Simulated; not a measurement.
# RhNi, PBE: a self-consistent calculation at fixed positions

Program: an electronic-structure code (development build), plane waves with its own PAW datasets. The cell is a known structure type with other elements put in, then strained and with its atoms displaced. It was generated, and needn't be a real material.

## Input

Lengths are in Å, energies in eV and positions fractional. Keys for the starting density, mixing and convergence are left out.

```yaml
crystal:
  lattice:
    - [2.984275, 0.068015, -0.022752]
    - [0.068015, 2.907223, -0.051965]
    - [-0.022752, -0.051965, 2.893065]
  atoms:
    - { symbol: Rh, position: [0.92901, 0.910255, 0.930059] }
    - { symbol: Ni, position: [0.514443, 0.494852, 0.501155] }
kpoints:
  mp_grid: { grid: [6, 6, 6], shift: [0.0, 0.0, 0.5] }
magnetization:
  spin_polarized: false
scf:
  occupations: { method: fermi_dirac }
  lower_state_search: "off"
hamiltonian:
  pseudopotentials: { kind: paw }
  xc: pbe
basis:
  ecutwfc: 420
```

## Result

- Free energy: -12241.6316 eV per cell, -6120.8158 eV per atom (its zero depends on the PAW datasets)
- Energy extrapolated to zero smearing: -12241.5619 eV per cell
- Valence electrons: 35
- k-points at the start of the run: 108
- Spin: not polarised

Electrons near each atom are the smooth valence density's integral over a sphere (radii in Å: Rh 1.40, Ni 1.38). The spheres may overlap, only waves up to 11 Å⁻¹ are summed, and the values aren't ionic charges.

| Atom | Electrons |
|---|---|
| Rh 1 | 16.55 |
| Ni 2 | 18.20 |

Long-wave Fourier components of the smooth valence density, as its integral over the cell times exp(-iG·r), in electrons:

| h k l | d, Å | Re | Im |
|---|---|---|---|
| 1 0 0 | 2.982 | -3.92 | 5.84 |
| 0 1 0 | 2.904 | -4.60 | 5.14 |
| 0 0 1 | 2.892 | -3.99 | 4.53 |
| 1 1 0 | 2.129 | 14.8 | 5.52 |
| 1 0 -1 | 2.091 | 17.9 | -0.85 |
| 0 1 -1 | 2.086 | 17.8 | 1.30 |
| 1 0 1 | 2.061 | 15.0 | 4.33 |
| 1 -1 0 | 2.034 | 17.3 | -2.10 |
| 0 1 1 | 2.014 | 14.1 | 5.92 |
| 1 1 -1 | 1.745 | -4.79 | 3.32 |
| 1 1 1 | 1.686 | -8.29 | 5.45 |
| 1 -1 1 | 1.676 | -4.17 | 2.69 |
| 1 -1 -1 | 1.652 | -4.66 | -1.49 |
| 2 0 0 | 1.491 | 9.96 | 1.50 |

This state isn't known to be the ground state.
